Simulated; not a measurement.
# La2Ge4Si2Li, r2SCANh: a self-consistent calculation at fixed positions

Program: an electronic-structure code (development build), plane waves with its own PAW datasets. The cell is strained, with displaced atoms. It was generated, and needn't be a real material.

## Input

Lengths are in Å, energies in eV and positions fractional. Keys for the starting density, mixing and convergence are left out.

```yaml
crystal:
  lattice:
    - [4.043478, -0.048236, 0.008233]
    - [2.144287, -10.667452, -0.046058]
    - [-0.008678, -0.020817, -4.414392]
  atoms:
    - { symbol: La, position: [0.195737, 0.665312, 0.991076] }
    - { symbol: La, position: [0.849457, 0.327956, 0.029903] }
    - { symbol: Ge, position: [0.044456, 0.883205, 0.440367] }
    - { symbol: Ge, position: [0.920874, 0.111592, 0.436971] }
    - { symbol: Ge, position: [0.417659, 0.130379, 0.041793] }
    - { symbol: Ge, position: [0.55719, 0.870624, 0.974195] }
    - { symbol: Si, position: [0.244678, 0.439493, 0.535387] }
    - { symbol: Si, position: [0.719077, 0.569924, 0.525567] }
    - { symbol: Li, position: [0.923525, 0.014786, 0.003329] }
kpoints:
  mp_grid: { grid: [3, 1, 3], shift: [0, 0, 0] }
magnetization:
  spin_polarized: false
scf:
  occupations: { method: fermi_dirac }
hamiltonian:
  pseudopotentials: { kind: paw }
  xc: r2scanh
basis:
  ecutwfc: 500
```

## Result

The hybrid ran on the mesh above. Its free energy and density were then corrected to a 5×2×4 mesh, by adding the change that an r2SCAN run showed between the two meshes.

- Free energy: -31224.9406 eV per cell, -3469.4378 eV per atom (its zero depends on the PAW datasets)
- Valence electrons: 89
- k-points at the start of the run: 5
- Spin: not polarised

Electrons near each atom are the smooth valence density's integral over a sphere (radii in Å: La 1.40, Ge 1.40, Si 1.40, Li 1.40). The spheres may overlap, only waves up to 11 Å⁻¹ are summed, and the values aren't ionic charges.

| Atom | Electrons |
|---|---|
| La 1 | 8.26 |
| La 2 | 8.25 |
| Ge 3 | 12.92 |
| Ge 4 | 13.06 |
| Ge 5 | 13.04 |
| Ge 6 | 12.86 |
| Si 7 | 3.33 |
| Si 8 | 3.35 |
| Li 9 | 3.71 |

Long-wave Fourier components of the smooth valence density, as its integral over the cell times exp(-iG·r), in electrons:

| h k l | d, Å | Re | Im |
|---|---|---|---|
| 0 1 0 | 10.641 | 25.2 | 0.00 |
| 0 2 0 | 5.320 | -0.13 | -0.92 |
| 0 0 1 | 4.414 | 12.1 | -9.84 |
| 0 1 1 | 4.091 | -5.40 | -8.07 |
| 0 1 -1 | 4.064 | 4.13 | 6.96 |
| 1 1 0 | 3.989 | 7.36 | 1.03 |
| 1 0 0 | 3.955 | 7.36 | 0.83 |
| 1 2 0 | 3.548 | -3.09 | 2.73 |
| 0 3 0 | 3.547 | -16.8 | -0.27 |
| 1 -1 0 | 3.477 | -3.64 | 3.34 |
| 0 2 1 | 3.413 | -12.4 | -0.71 |
| 0 2 -1 | 3.381 | -5.14 | -0.20 |
| 1 3 0 | 2.966 | 7.59 | 0.09 |
| 1 1 -1 | 2.963 | -28.8 | 3.06 |

This state isn't known to be the ground state.
